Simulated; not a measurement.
# Gd2Pd6Ga2, r2SCAN +U: a self-consistent calculation at fixed positions

Program: an electronic-structure code (development build), plane waves with its own PAW datasets. The cell is a known structure type with other elements put in, at an estimated volume. It was generated, and needn't be a real material.

## Input

Lengths are in Å, energies in eV and positions fractional. Keys for the starting density, mixing and convergence are left out.

```yaml
crystal:
  lattice:
    - [4.32029309, 4.32029309, 0.0]
    - [0.0, 4.32029309, 4.32029309]
    - [4.32029309, 0.0, 4.32029309]
  atoms:
    - { symbol: Gd, position: [0.0, 0.0, 0.0] }
    - { symbol: Gd, position: [0.5, 0.5, 0.5] }
    - { symbol: Pd, position: [0.0, 0.5, 0.0] }
    - { symbol: Pd, position: [0.5, 0.0, 0.5] }
    - { symbol: Pd, position: [0.0, 0.0, 0.5] }
    - { symbol: Pd, position: [0.5, 0.5, 0.0] }
    - { symbol: Pd, position: [0.0, 0.5, 0.5] }
    - { symbol: Pd, position: [0.5, 0.0, 0.0] }
    - { symbol: Ga, position: [0.25, 0.25, 0.25] }
    - { symbol: Ga, position: [0.75, 0.75, 0.75] }
kpoints:
  mp_grid: { grid: [4, 4, 4], shift: [0.0, 0.0, 0.0] }
magnetization:
  spin_polarized: true
scf:
  occupations: { method: methfessel_paxton, width: 0.2535 }
hamiltonian:
  pseudopotentials: { kind: paw }
  xc: r2scan
  hubbard:
    projectors: all-electron-ortho-atomic
    sites:
      - { species: Gd, l: f, u: 3.75, j: 0.8 }
      - { species: Pd, l: d, u: 3.98, j: 0.44 }
basis:
  ecutwfc: 500
```

## Result

- Free energy: -68182.3926 eV per cell, -6818.2393 eV per atom (its zero depends on the PAW datasets)
- Energy extrapolated to zero smearing: -68182.3963 eV per cell
- Valence electrons: 170
- k-points at the start of the run: 36 (the crystal's symmetry wasn't imposed)
- Spin: collinear
- Total spin moment of the cell: about 14.5 μB

Electrons near each atom are the smooth valence density's integral over a sphere (radii in Å: Gd 1.40, Pd 1.40, Ga 1.40). The spheres may overlap, only waves up to 11 Å⁻¹ are summed, and the values aren't ionic charges. The spin moments are the program's own, from other spheres that don't overlap.

| Atom | Electrons | Spin moment, μB |
|---|---|---|
| Gd 1 | 15.61 | 7.09 |
| Gd 2 | 15.61 | 7.09 |
| Pd 3 | 17.91 | 0.00 |
| Pd 4 | 17.91 | 0.00 |
| Pd 5 | 17.91 | 0.00 |
| Pd 6 | 17.91 | 0.00 |
| Pd 7 | 17.91 | 0.00 |
| Pd 8 | 17.91 | 0.00 |
| Ga 9 | 14.20 | 0.00 |
| Ga 10 | 14.20 | 0.00 |

Long-wave Fourier components of the smooth valence density, as its integral over the cell times exp(-iG·r), in electrons:

| h k l | d, Å | Re | Im |
|---|---|---|---|
| 0 1 1 | 4.320 | -23.9 | 0.00 |
| 1 0 1 | 4.320 | -23.9 | 0.00 |
| 1 1 0 | 4.320 | -23.9 | 0.00 |
| 1 2 1 | 3.055 | 15.4 | 0.00 |
| 2 1 1 | 3.055 | 15.4 | 0.00 |
| 0 1 -1 | 3.055 | 15.4 | 0.00 |
| 1 0 -1 | 3.055 | 15.4 | 0.00 |
| 1 1 2 | 3.055 | 15.4 | 0.00 |
| 1 -1 0 | 3.055 | 15.4 | 0.00 |
| 0 0 2 | 2.494 | 60.3 | 0.00 |
| 0 2 0 | 2.494 | 60.3 | 0.00 |
| 2 0 0 | 2.494 | 60.3 | 0.00 |
| 2 2 2 | 2.494 | 60.3 | 0.00 |
| 0 2 2 | 2.160 | 79.0 | 0.00 |

This state isn't known to be the ground state.
